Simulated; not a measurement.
# SbBa2O6MoCe2Zn4Mg2, PBE: a self-consistent calculation at fixed positions

Program: an electronic-structure code (development build), plane waves with its own PAW datasets. The cell is a stack of two films. It was generated, and needn't be a real material.

## Input

Lengths are in Å, energies in eV and positions fractional. Keys for the starting density, mixing and convergence are left out.

```yaml
crystal:
  lattice:
    - [5.302808, 0.040606, -0.104133]
    - [2.68657, 4.583399, 0.016145]
    - [-0.246127, 0.186163, 12.362321]
  atoms:
    - { symbol: Sb, position: [0.885848, 0.955624, 0.387704] }
    - { symbol: Ba, position: [0.814729, 0.006607, 0.051707] }
    - { symbol: Ba, position: [0.538515, 0.665297, 0.285039] }
    - { symbol: O, position: [0.395613, 0.976131, 0.064445] }
    - { symbol: O, position: [0.86529, 0.49273, 0.054093] }
    - { symbol: O, position: [0.055212, 0.660434, 0.291365] }
    - { symbol: O, position: [0.561878, 0.14106, 0.282115] }
    - { symbol: O, position: [0.037616, 0.119942, 0.27228] }
    - { symbol: O, position: [0.383865, 0.488124, 0.05356] }
    - { symbol: Mo, position: [0.226211, 0.313366, 0.153852] }
    - { symbol: Ce, position: [0.8043, 0.047417, 0.618338] }
    - { symbol: Ce, position: [0.125211, 0.364919, 0.883595] }
    - { symbol: Zn, position: [0.15746, 0.364278, 0.682065] }
    - { symbol: Zn, position: [0.48669, 0.701286, 0.953269] }
    - { symbol: Zn, position: [0.471468, 0.736627, 0.539212] }
    - { symbol: Zn, position: [0.848744, 0.01739, 0.824753] }
    - { symbol: Mg, position: [0.140758, 0.376546, 0.489482] }
    - { symbol: Mg, position: [0.466875, 0.699174, 0.752101] }
kpoints:
  mp_grid: { grid: [4, 4, 2], shift: [0.0, 0.0, 0.5] }
magnetization:
  spin_polarized: false
scf:
  occupations: { method: fermi_dirac }
  lower_state_search: "off"
hamiltonian:
  pseudopotentials: { kind: paw }
  xc: pbe
basis:
  ecutwfc: 420
```

## Result

- Free energy: -57020.0394 eV per cell, -3167.7800 eV per atom (its zero depends on the PAW datasets)
- Energy extrapolated to zero smearing: -57019.7169 eV per cell
- Valence electrons: 177
- k-points at the start of the run: 16
- Spin: not polarised

Electrons near each atom are the smooth valence density's integral over a sphere (radii in Å: Sb 1.40, Ba 1.40, O 0.95, Mo 1.40, Ce 1.40, Zn 1.40, Mg 1.40). The spheres may overlap, only waves up to 11 Å⁻¹ are summed, and the values aren't ionic charges.

| Atom | Electrons |
|---|---|
| Sb 1 | 13.89 |
| Ba 2 | 7.64 |
| Ba 3 | 7.54 |
| O 4 | 5.78 |
| O 5 | 5.71 |
| O 6 | 5.80 |
| O 7 | 5.76 |
| O 8 | 5.67 |
| O 9 | 5.73 |
| Mo 10 | 12.95 |
| Ce 11 | 9.49 |
| Ce 12 | 9.47 |
| Zn 13 | 11.45 |
| Zn 14 | 11.90 |
| Zn 15 | 11.17 |
| Zn 16 | 11.41 |
| Mg 17 | 8.96 |
| Mg 18 | 9.04 |

Long-wave Fourier components of the smooth valence density, as its integral over the cell times exp(-iG·r), in electrons:

| h k l | d, Å | Re | Im |
|---|---|---|---|
| 0 0 1 | 12.351 | 7.28 | -4.49 |
| 0 0 2 | 6.175 | 0.77 | -1.46 |
| 1 1 0 | 4.615 | -6.52 | 2.82 |
| 0 1 0 | 4.561 | 2.34 | 0.45 |
| 1 0 0 | 4.550 | 3.88 | -8.71 |
| 1 1 -1 | 4.351 | -12.3 | -11.6 |
| 1 0 -1 | 4.340 | -8.85 | 0.16 |
| 0 1 1 | 4.322 | -12.3 | -7.88 |
| 1 1 1 | 4.296 | 5.75 | -3.27 |
| 0 1 -1 | 4.237 | -3.01 | 1.44 |
| 1 0 1 | 4.203 | -11.7 | -7.09 |
| 0 0 3 | 4.117 | 8.98 | -1.60 |
| 1 0 -2 | 3.753 | 5.46 | -10.4 |
| 1 1 -2 | 3.731 | 4.05 | -28.4 |

This state isn't known to be the ground state.
